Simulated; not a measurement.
# Rb2O5N2, r2SCAN: a self-consistent calculation at fixed positions

Program: an electronic-structure code (development build), plane waves with its own PAW datasets. The cell is a crystal's, with a point defect. It was generated, and needn't be a real material.

## Input

Lengths are in Å, energies in eV and positions fractional. Keys for the starting density, mixing and convergence are left out.

```yaml
crystal:
  lattice:
    - [5.80506, -3.3e-05, -1.1e-05]
    - [-3.1e-05, 5.307184, -1.0e-06]
    - [-9.0e-06, -1.0e-06, 4.914871]
  atoms:
    - { symbol: Rb, position: [0.004682, 0.50338, 0.602068] }
    - { symbol: Rb, position: [0.492426, 0.997049, 0.405813] }
    - { symbol: O, position: [0.498152, 0.49724, 0.747276] }
    - { symbol: O, position: [0.193654, 0.001371, 0.873768] }
    - { symbol: O, position: [0.809191, 0.996173, 0.873372] }
    - { symbol: O, position: [0.691826, 0.506756, 0.136359] }
    - { symbol: O, position: [0.312411, 0.500454, 0.137909] }
    - { symbol: "N", position: [0.999118, 0.998997, 0.988935] }
    - { symbol: "N", position: [0.497191, 0.496997, 0.998868] }
kpoints:
  mp_grid: { grid: [3, 4, 4], shift: [0.0, 0.5, 0.5] }
magnetization:
  spin_polarized: false
scf:
  occupations: { method: fermi_dirac }
  lower_state_search: "off"
hamiltonian:
  pseudopotentials: { kind: paw }
  xc: r2scan
basis:
  ecutwfc: 500
```

## Result

- Free energy: -10164.1502 eV per cell, -1129.3500 eV per atom (its zero depends on the PAW datasets)
- Energy extrapolated to zero smearing: -10164.1502 eV per cell
- Valence electrons: 58
- k-points at the start of the run: 24
- Spin: not polarised

Electrons near each atom are the smooth valence density's integral over a sphere (radii in Å: Rb 1.40, O 0.95, N 1.02). The spheres may overlap, only waves up to 11 Å⁻¹ are summed, and the values aren't ionic charges.

| Atom | Electrons |
|---|---|
| Rb 1 | 7.46 |
| Rb 2 | 7.46 |
| O 3 | 6.02 |
| O 4 | 5.95 |
| O 5 | 5.98 |
| O 6 | 5.86 |
| O 7 | 5.95 |
| N 8 | 6.01 |
| N 9 | 6.52 |

Long-wave Fourier components of the smooth valence density, as its integral over the cell times exp(-iG·r), in electrons:

| h k l | d, Å | Re | Im |
|---|---|---|---|
| 1 0 0 | 5.805 | -5.57 | -0.62 |
| 0 1 0 | 5.307 | -5.33 | 0.46 |
| 0 0 1 | 4.915 | 12.1 | 5.36 |
| 1 -1 0 | 3.917 | 9.01 | -0.20 |
| 1 1 0 | 3.917 | 8.33 | 0.07 |
| 1 0 -1 | 3.751 | 0.52 | -6.21 |
| 1 0 1 | 3.751 | 0.62 | 6.88 |
| 0 1 -1 | 3.606 | 0.44 | -3.71 |
| 0 1 1 | 3.606 | 0.81 | 3.69 |
| 1 -1 -1 | 3.063 | 17.4 | -4.08 |
| 1 -1 1 | 3.063 | 17.5 | 4.09 |
| 1 1 -1 | 3.063 | 17.5 | -4.06 |
| 1 1 1 | 3.063 | 16.5 | 4.21 |
| 2 0 0 | 2.902 | 5.11 | 0.65 |

This state isn't known to be the ground state.
